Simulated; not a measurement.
# N2CLi2, HSE06: a self-consistent calculation at fixed positions

Program: an electronic-structure code (development build), plane waves with its own PAW datasets. The cell matches entry 4031435 of the Crystallography Open Database, at 1.009 times its volume per atom.

## Input

Lengths are in Å, energies in eV and positions fractional. Keys for the starting density, mixing and convergence are left out.

```yaml
crystal:
  lattice:
    - [0.0, 3.698425, 0.0]
    - [3.698425, 0.0, 0.0]
    - [1.849212, 1.849212, -4.347429]
  atoms:
    - { symbol: "N", position: [0.1419, 0.1419, 0.7162] }
    - { symbol: "N", position: [0.8581, 0.8581, 0.2838] }
    - { symbol: C, position: [0.0, 0.0, 0.0] }
    - { symbol: Li, position: [0.75, 0.25, 0.5] }
    - { symbol: Li, position: [0.25, 0.75, 0.5] }
kpoints:
  mp_grid: { grid: [3, 3, 3], shift: [0, 0, 0] }
magnetization:
  spin_polarized: false
scf:
  occupations: { method: gaussian, width: 0.0793 }
hamiltonian:
  pseudopotentials: { kind: paw }
  xc: hse06
basis:
  ecutwfc: 420
```

## Result

The hybrid ran on the mesh above. Its free energy and density were then corrected to a 5×5×4 mesh, by adding the change that a PBE run showed between the two meshes.

- Free energy: -1431.5644 eV per cell, -286.3129 eV per atom (its zero depends on the PAW datasets)
- Valence electrons: 20
- k-points at the start of the run: 6
- Spin: not polarised

Electrons near each atom are the smooth valence density's integral over a sphere (radii in Å: N 1.02, C 1.06, Li 1.40). The spheres may overlap, only waves up to 11 Å⁻¹ are summed, and the values aren't ionic charges.

| Atom | Electrons |
|---|---|
| N 1 | 5.38 |
| N 2 | 5.38 |
| C 3 | 5.20 |
| Li 4 | 3.28 |
| Li 5 | 3.28 |

Long-wave Fourier components of the smooth valence density, as its integral over the cell times exp(-iG·r), in electrons:

| h k l | d, Å | Re | Im |
|---|---|---|---|
| 0 0 1 | 4.347 | -3.53 | 0.00 |
| 0 1 1 | 3.403 | 7.25 | 0.00 |
| 1 0 1 | 3.403 | 7.25 | 0.00 |
| 0 1 0 | 3.403 | 7.25 | 0.00 |
| 1 0 0 | 3.403 | 7.25 | 0.00 |
| 1 1 1 | 2.615 | 4.45 | 0.00 |
| 1 -1 0 | 2.615 | 4.45 | 0.00 |
| 0 1 2 | 2.281 | -3.26 | 0.00 |
| 0 1 -1 | 2.281 | -3.26 | 0.00 |
| 1 0 2 | 2.281 | -3.26 | 0.00 |
| 1 0 -1 | 2.281 | -3.26 | 0.00 |
| 1 1 0 | 2.241 | 3.54 | 0.00 |
| 1 1 2 | 2.241 | 3.54 | 0.00 |
| 1 -1 1 | 2.241 | 3.54 | 0.00 |

This state isn't known to be the ground state.
